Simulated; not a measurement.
# CsHgF3, r2SCAN with spin-orbit coupling: a self-consistent calculation at fixed positions

Program: an electronic-structure code (development build), plane waves with its own PAW datasets. The cell is strained, with displaced atoms. It was generated, and needn't be a real material.

## Input

Lengths are in Å, energies in eV and positions fractional. Keys for the starting density, mixing and convergence are left out.

```yaml
crystal:
  lattice:
    - [4.491845, -0.028586, -0.054355]
    - [-0.028586, 4.501132, -0.010913]
    - [-0.054355, -0.010913, 4.517862]
  atoms:
    - { symbol: Cs, position: [0.001344, 0.003009, 0.007336] }
    - { symbol: Hg, position: [0.47097, 0.46997, 0.489043] }
    - { symbol: F, position: [0.001834, 0.521112, 0.514555] }
    - { symbol: F, position: [0.516361, 0.993713, 0.521435] }
    - { symbol: F, position: [0.485717, 0.514292, 0.011916] }
kpoints:
  mp_grid: { grid: [4, 4, 4], shift: [0.0, 0.5, 0.0] }
magnetization:
  noncollinear: true
  spin_orbit: true
scf:
  occupations: { method: fermi_dirac }
hamiltonian:
  pseudopotentials: { kind: paw_fr }
  xc: r2scan
basis:
  ecutwfc: 500
```

## Result

- Free energy: -21907.1820 eV per cell, -4381.4364 eV per atom (its zero depends on the PAW datasets)
- Energy extrapolated to zero smearing: -21907.1820 eV per cell
- Valence electrons: 50
- k-points at the start of the run: 32
- Spin: spinor wavefunctions, with every site's spin moment under 0.01 μB

Electrons near each atom are the smooth valence density's integral over a sphere (radii in Å: Cs 1.40, Hg 1.40, F 0.96). The spheres may overlap, only waves up to 11 Å⁻¹ are summed, and the values aren't ionic charges.

| Atom | Electrons |
|---|---|
| Cs 1 | 6.69 |
| Hg 2 | 18.50 |
| F 3 | 6.71 |
| F 4 | 6.71 |
| F 5 | 6.71 |

Long-wave Fourier components of the smooth valence density, as the integral over the cell of the density times exp(-iG·r), in electrons:

| h k l | d, Å | Re | Im |
|---|---|---|---|
| 0 0 1 | 4.517 | -16.8 | -0.36 |
| 0 1 0 | 4.501 | -16.5 | -1.39 |
| 1 0 0 | 4.491 | -16.6 | -2.89 |
| 1 0 -1 | 3.224 | 10.9 | 0.40 |
| 1 -1 0 | 3.200 | 10.8 | 1.09 |
| 0 1 -1 | 3.196 | 10.7 | 0.52 |
| 0 1 1 | 3.180 | 10.2 | 3.31 |
| 1 1 0 | 3.159 | 9.79 | 5.79 |
| 1 0 1 | 3.147 | 10.0 | 2.20 |
| 1 -1 -1 | 2.628 | 6.09 | 3.29 |
| 1 1 -1 | 2.614 | 6.77 | -2.79 |
| 1 -1 1 | 2.594 | 6.05 | -1.46 |
| 1 1 1 | 2.564 | 6.96 | -7.30 |
| 0 0 2 | 2.258 | 23.8 | -1.50 |

This state isn't known to be the ground state.
